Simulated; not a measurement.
# Br4Cd4, r2SCAN: a self-consistent calculation at fixed positions

Program: an electronic-structure code (development build), plane waves with its own PAW datasets. The cell is disordered. It was generated, and needn't be a real material.

## Input

Lengths are in Å, energies in eV and positions fractional. Keys for the starting density, mixing and convergence are left out.

```yaml
crystal:
  lattice:
    - [7.213071, 0.062246, -0.162105]
    - [-0.667083, 5.749774, -1.519051]
    - [-0.384895, 0.301888, 5.76064]
  atoms:
    - { symbol: Br, position: [0.360501, 0.977034, 0.639927] }
    - { symbol: Br, position: [0.999291, 0.741918, 0.64355] }
    - { symbol: Br, position: [0.250117, 0.563421, 0.276208] }
    - { symbol: Br, position: [0.276955, 0.452177, 0.774295] }
    - { symbol: Cd, position: [0.624186, 0.440854, 0.510561] }
    - { symbol: Cd, position: [0.985492, 0.157816, 0.392325] }
    - { symbol: Cd, position: [0.839869, 0.634228, 0.099023] }
    - { symbol: Cd, position: [0.750375, 0.087759, 0.878855] }
kpoints:
  mp_grid: { grid: [3, 3, 3], shift: [0.0, 0.5, 0.0] }
magnetization:
  spin_polarized: false
scf:
  occupations: { method: fermi_dirac, width: 0.0377 }
  lower_state_search: "off"
hamiltonian:
  pseudopotentials: { kind: paw }
  xc: r2scan
total_charge: -2
basis:
  ecutwfc: 500
```

## Result

- Free energy: -44230.1758 eV per cell, -5528.7720 eV per atom (its zero depends on the PAW datasets)
- Energy extrapolated to zero smearing: -44230.1681 eV per cell
- Valence electrons: 110
- k-points at the start of the run: 14
- Spin: not polarised

Electrons near each atom are the smooth valence density's integral over a sphere (radii in Å: Br 1.40, Cd 1.40). The spheres may overlap, only waves up to 11 Å⁻¹ are summed, and the values aren't ionic charges.

| Atom | Electrons |
|---|---|
| Br 1 | 6.20 |
| Br 2 | 6.20 |
| Br 3 | 6.18 |
| Br 4 | 6.20 |
| Cd 5 | 18.64 |
| Cd 6 | 18.62 |
| Cd 7 | 18.67 |
| Cd 8 | 18.65 |

Long-wave Fourier components of the smooth valence density, as its integral over the cell times exp(-iG·r), in electrons:

| h k l | d, Å | Re | Im |
|---|---|---|---|
| 1 0 0 | 7.137 | 16.2 | 32.0 |
| 0 1 0 | 5.828 | -8.80 | -10.5 |
| 0 0 1 | 5.636 | -11.1 | 0.64 |
| 1 -1 0 | 4.799 | 6.87 | -1.57 |
| 1 0 -1 | 4.681 | 5.20 | 28.8 |
| 0 1 -1 | 4.546 | 2.76 | 3.79 |
| 1 1 0 | 4.275 | 16.0 | 1.48 |
| 1 0 1 | 4.203 | 4.66 | -2.76 |
| 1 -1 1 | 3.839 | -14.2 | -6.08 |
| 1 1 -1 | 3.829 | -8.36 | 17.2 |
| 0 1 1 | 3.690 | 10.0 | 26.9 |
| 2 0 0 | 3.569 | -11.0 | 6.69 |
| 1 -1 -1 | 3.493 | -8.25 | 15.5 |
| 2 -1 0 | 3.216 | 17.5 | 14.2 |

This state isn't known to be the ground state.
